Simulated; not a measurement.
# K2PtAs2, PBE: a self-consistent calculation at fixed positions

Program: an electronic-structure code (development build), plane waves with its own PAW datasets. The cell is a known structure type with other elements put in, at an estimated volume. It was generated, and needn't be a real material.

## Input

Lengths are in Å, energies in eV and positions fractional. Keys for the starting density, mixing and convergence are left out.

```yaml
crystal:
  lattice:
    - [0.0, 0.0, 3.590662]
    - [4.685864, -3.540653, 1.795331]
    - [4.685864, 3.540653, -1.795331]
  atoms:
    - { symbol: K, position: [0.5, 0.692, 0.692] }
    - { symbol: K, position: [0.5, 0.308, 0.308] }
    - { symbol: Pt, position: [0.0, 0.0, 0.0] }
    - { symbol: As, position: [0.716, 0.784, 0.216] }
    - { symbol: As, position: [0.284, 0.216, 0.784] }
kpoints:
  mp_grid: { grid: [6, 3, 3], shift: [0.0, 0.0, 0.0] }
magnetization:
  spin_polarized: false
scf:
  occupations: { method: fermi_dirac }
  lower_state_search: "off"
hamiltonian:
  pseudopotentials: { kind: paw }
  xc: pbe
basis:
  ecutwfc: 420
```

## Result

- Free energy: -25312.2507 eV per cell, -5062.4501 eV per atom (its zero depends on the PAW datasets)
- Energy extrapolated to zero smearing: -25312.1914 eV per cell
- Valence electrons: 66
- k-points at the start of the run: 20
- Spin: not polarised

Electrons near each atom are the smooth valence density's integral over a sphere (radii in Å: K 1.40, Pt 1.40, As 1.40). The spheres may overlap, only waves up to 11 Å⁻¹ are summed, and the values aren't ionic charges.

| Atom | Electrons |
|---|---|
| K 1 | 7.92 |
| K 2 | 7.92 |
| Pt 3 | 17.36 |
| As 4 | 14.34 |
| As 5 | 14.34 |

Long-wave Fourier components of the smooth valence density, as its integral over the cell times exp(-iG·r), in electrons:

| h k l | d, Å | Re | Im |
|---|---|---|---|
| 0 0 1 | 5.650 | 15.8 | 0.00 |
| 0 1 0 | 5.650 | 15.8 | 0.00 |
| 0 1 1 | 4.686 | 29.4 | 0.00 |
| 0 1 -1 | 3.541 | 3.68 | 0.00 |
| 1 0 -1 | 3.353 | -5.75 | 0.00 |
| 1 1 0 | 3.353 | -5.75 | 0.00 |
| 1 0 0 | 3.203 | -3.54 | 0.00 |
| 1 1 -1 | 3.203 | -3.54 | 0.00 |
| 0 1 2 | 2.858 | 22.8 | 0.00 |
| 0 2 1 | 2.858 | 22.8 | 0.00 |
| 0 0 2 | 2.825 | -14.5 | 0.00 |
| 0 2 0 | 2.825 | -14.5 | 0.00 |
| 1 0 -2 | 2.644 | 12.3 | 0.00 |
| 1 1 1 | 2.644 | 12.3 | 0.00 |

This state isn't known to be the ground state.
